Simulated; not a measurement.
# Mo2As4, PBE: a self-consistent calculation at fixed positions

Program: an electronic-structure code (development build), plane waves with its own PAW datasets. The cell is strained, with displaced atoms. It was generated, and needn't be a real material.

## Input

Lengths are in Å, energies in eV and positions fractional. Keys for the starting density, mixing and convergence are left out.

```yaml
crystal:
  lattice:
    - [-0.009789, 3.376591, 0.003536]
    - [4.655532, -1.701744, -0.016798]
    - [-0.752555, 1.683313, -6.860997]
  atoms:
    - { symbol: Mo, position: [0.775496, 0.375451, 0.675956] }
    - { symbol: Mo, position: [0.121427, 0.585326, 0.321649] }
    - { symbol: As, position: [0.200568, 0.248042, 0.976543] }
    - { symbol: As, position: [0.959962, 0.828321, 0.042956] }
    - { symbol: As, position: [0.662649, 0.768772, 0.609251] }
    - { symbol: As, position: [0.290358, 0.18388, 0.423803] }
kpoints:
  mp_grid: { grid: [6, 4, 3], shift: [0.0, 0.5, 0.0] }
magnetization:
  spin_polarized: false
scf:
  occupations: { method: fermi_dirac }
  lower_state_search: "off"
hamiltonian:
  pseudopotentials: { kind: paw }
  xc: pbe
basis:
  ecutwfc: 420
```

## Result

- Free energy: -29334.4407 eV per cell, -4889.0734 eV per atom (its zero depends on the PAW datasets)
- Energy extrapolated to zero smearing: -29334.3690 eV per cell
- Valence electrons: 88
- k-points at the start of the run: 36
- Spin: not polarised

Electrons near each atom are the smooth valence density's integral over a sphere (radii in Å: Mo 1.40, As 1.40). The spheres may overlap, only waves up to 11 Å⁻¹ are summed, and the values aren't ionic charges.

| Atom | Electrons |
|---|---|
| Mo 1 | 12.94 |
| Mo 2 | 12.66 |
| As 3 | 14.48 |
| As 4 | 14.33 |
| As 5 | 14.44 |
| As 6 | 14.38 |

Long-wave Fourier components of the smooth valence density, as its integral over the cell times exp(-iG·r), in electrons:

| h k l | d, Å | Re | Im |
|---|---|---|---|
| 0 0 1 | 6.865 | -6.90 | 0.65 |
| 0 1 0 | 4.625 | -4.30 | -2.57 |
| 0 1 -1 | 4.037 | 4.22 | 1.22 |
| 0 1 1 | 3.662 | 9.11 | -1.57 |
| 0 0 2 | 3.433 | 17.6 | -4.38 |
| 1 -1 1 | 3.120 | 5.80 | 0.04 |
| 1 0 0 | 3.111 | 12.2 | -5.97 |
| 1 -1 0 | 3.073 | 18.6 | -7.46 |
| 1 0 1 | 3.059 | -3.93 | -14.6 |
| 0 1 -2 | 2.906 | -3.32 | -3.49 |
| 1 -1 2 | 2.653 | 28.2 | -6.52 |
| 1 0 -1 | 2.651 | 31.8 | 1.73 |
| 0 1 2 | 2.627 | 28.5 | -5.07 |
| 1 -1 -1 | 2.570 | 11.2 | -3.88 |

This state isn't known to be the ground state.
